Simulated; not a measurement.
# BaO2HSnGaCa, a composed functional: a self-consistent calculation at fixed positions

Program: an electronic-structure code (development build), plane waves with its own PAW datasets. The cell is a stack of two films. It was generated, and needn't be a real material.

## Input

Lengths are in Å, energies in eV and positions fractional. Keys for the starting density, mixing and convergence are left out.

```yaml
crystal:
  lattice:
    - [5.459589, -0.014155, 0.123353]
    - [0.624952, 3.910692, -0.103354]
    - [0.165867, -0.213063, 7.078259]
  atoms:
    - { symbol: Ba, position: [0.970333, 0.841261, 0.1694] }
    - { symbol: O, position: [0.400013, 0.144686, 0.233235] }
    - { symbol: O, position: [0.504884, 0.576718, 0.104283] }
    - { symbol: H, position: [0.403007, 0.318077, 0.864916] }
    - { symbol: Sn, position: [0.880271, 0.860805, 0.691665] }
    - { symbol: Ga, position: [0.04871, 0.356359, 0.854221] }
    - { symbol: Ca, position: [0.424378, 0.340646, 0.489554] }
kpoints:
  mp_grid: { grid: [4, 5, 3], shift: [0.5, 0.0, 0.5] }
magnetization:
  spin_polarized: false
scf:
  occupations: { method: fermi_dirac, width: 0.0305 }
  lower_state_search: "off"
hamiltonian:
  pseudopotentials: { kind: paw }
  xc: { exchange: r2scan, correlation: pbesol }
basis:
  ecutwfc: 500
```

## Result

- Free energy: -18795.0731 eV per cell, -2685.0104 eV per atom (its zero depends on the PAW datasets)
- Energy extrapolated to zero smearing: -18795.0688 eV per cell
- Valence electrons: 60
- k-points at the start of the run: 30
- Spin: not polarised

Electrons near each atom are the smooth valence density's integral over a sphere (radii in Å: Ba 1.40, O 0.95, H 0.66, Sn 1.40, Ga 1.40, Ca 1.40). The spheres may overlap, only waves up to 11 Å⁻¹ are summed, and the values aren't ionic charges.

| Atom | Electrons |
|---|---|
| Ba 1 | 7.38 |
| O 2 | 5.53 |
| O 3 | 5.32 |
| H 4 | 0.54 |
| Sn 5 | 12.40 |
| Ga 6 | 12.25 |
| Ca 7 | 8.71 |

Long-wave Fourier components of the smooth valence density, as its integral over the cell times exp(-iG·r), in electrons:

| h k l | d, Å | Re | Im |
|---|---|---|---|
| 0 0 1 | 7.063 | 3.93 | 5.21 |
| 1 0 0 | 5.387 | 7.94 | -1.56 |
| 1 0 1 | 4.402 | 1.26 | 16.6 |
| 1 0 -1 | 4.175 | 13.2 | -19.1 |
| 0 1 0 | 3.907 | -2.52 | -4.33 |
| 0 0 2 | 3.532 | -9.15 | -4.62 |
| 0 1 -1 | 3.509 | -5.09 | 2.67 |
| 1 1 0 | 3.430 | -7.11 | 13.5 |
| 0 1 1 | 3.335 | -4.25 | -1.09 |
| 1 1 -1 | 3.107 | -0.67 | -5.81 |
| 1 1 1 | 3.064 | -2.71 | -17.3 |
| 1 0 2 | 3.031 | -3.57 | 1.84 |
| 1 -1 0 | 2.950 | 16.3 | -0.67 |
| 1 0 -2 | 2.882 | -17.4 | -8.78 |

This state isn't known to be the ground state.
